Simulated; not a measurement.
# BGe2Os2, LDA with spin-orbit coupling: a self-consistent calculation at fixed positions

Program: an electronic-structure code (development build), plane waves with its own PAW datasets. The cell is a known structure type with other elements put in, at an estimated volume. It was generated, and needn't be a real material.

## Input

Lengths are in Å, energies in eV and positions fractional. Keys for the starting density, mixing and convergence are left out.

```yaml
crystal:
  lattice:
    - [0.0, 3.905326, 0.0]
    - [3.905326, 0.0, 0.0]
    - [1.952663, 1.952663, -4.555472]
  atoms:
    - { symbol: B, position: [0.0, 0.0, 0.0] }
    - { symbol: Ge, position: [0.375, 0.375, 0.25] }
    - { symbol: Ge, position: [0.625, 0.625, 0.75] }
    - { symbol: Os, position: [0.75, 0.25, 0.5] }
    - { symbol: Os, position: [0.25, 0.75, 0.5] }
kpoints:
  mp_grid: { grid: [5, 5, 4], shift: [0.5, 0.5, 0.5] }
magnetization:
  noncollinear: true
  spin_orbit: true
scf:
  occupations: { method: fermi_dirac }
hamiltonian:
  pseudopotentials: { kind: paw_fr }
  xc: lda
basis:
  ecutwfc: 420
```

## Result

- Free energy: -30866.7376 eV per cell, -6173.3475 eV per atom (its zero depends on the PAW datasets)
- Energy extrapolated to zero smearing: -30866.6822 eV per cell
- Valence electrons: 63
- k-points at the start of the run: 30
- Spin: spinor wavefunctions, with every site's spin moment under 0.01 μB

Electrons near each atom are the smooth valence density's integral over a sphere (radii in Å: B 1.15, Ge 1.40, Os 1.40). The spheres may overlap, only waves up to 11 Å⁻¹ are summed, and the values aren't ionic charges.

| Atom | Electrons |
|---|---|
| B 1 | 2.12 |
| Ge 2 | 14.48 |
| Ge 3 | 14.48 |
| Os 4 | 15.52 |
| Os 5 | 15.52 |

Long-wave Fourier components of the smooth valence density, as its integral over the cell times exp(-iG·r), in electrons:

| h k l | d, Å | Re | Im |
|---|---|---|---|
| 0 0 1 | 4.556 | -22.8 | 0.00 |
| 0 1 0 | 3.590 | -13.5 | 0.00 |
| 0 1 1 | 3.590 | -13.5 | 0.00 |
| 1 0 0 | 3.590 | -13.5 | 0.00 |
| 1 0 1 | 3.590 | -13.5 | 0.00 |
| 1 1 1 | 2.761 | 2.82 | 0.00 |
| 1 -1 0 | 2.761 | 2.82 | 0.00 |
| 0 1 2 | 2.397 | 12.7 | 0.00 |
| 0 1 -1 | 2.397 | 12.7 | 0.00 |
| 1 0 2 | 2.397 | 12.7 | 0.00 |
| 1 0 -1 | 2.397 | 12.7 | 0.00 |
| 1 1 0 | 2.361 | 14.2 | 0.00 |
| 1 1 2 | 2.361 | 14.2 | 0.00 |
| 1 -1 1 | 2.361 | 14.2 | 0.00 |

This state isn't known to be the ground state.
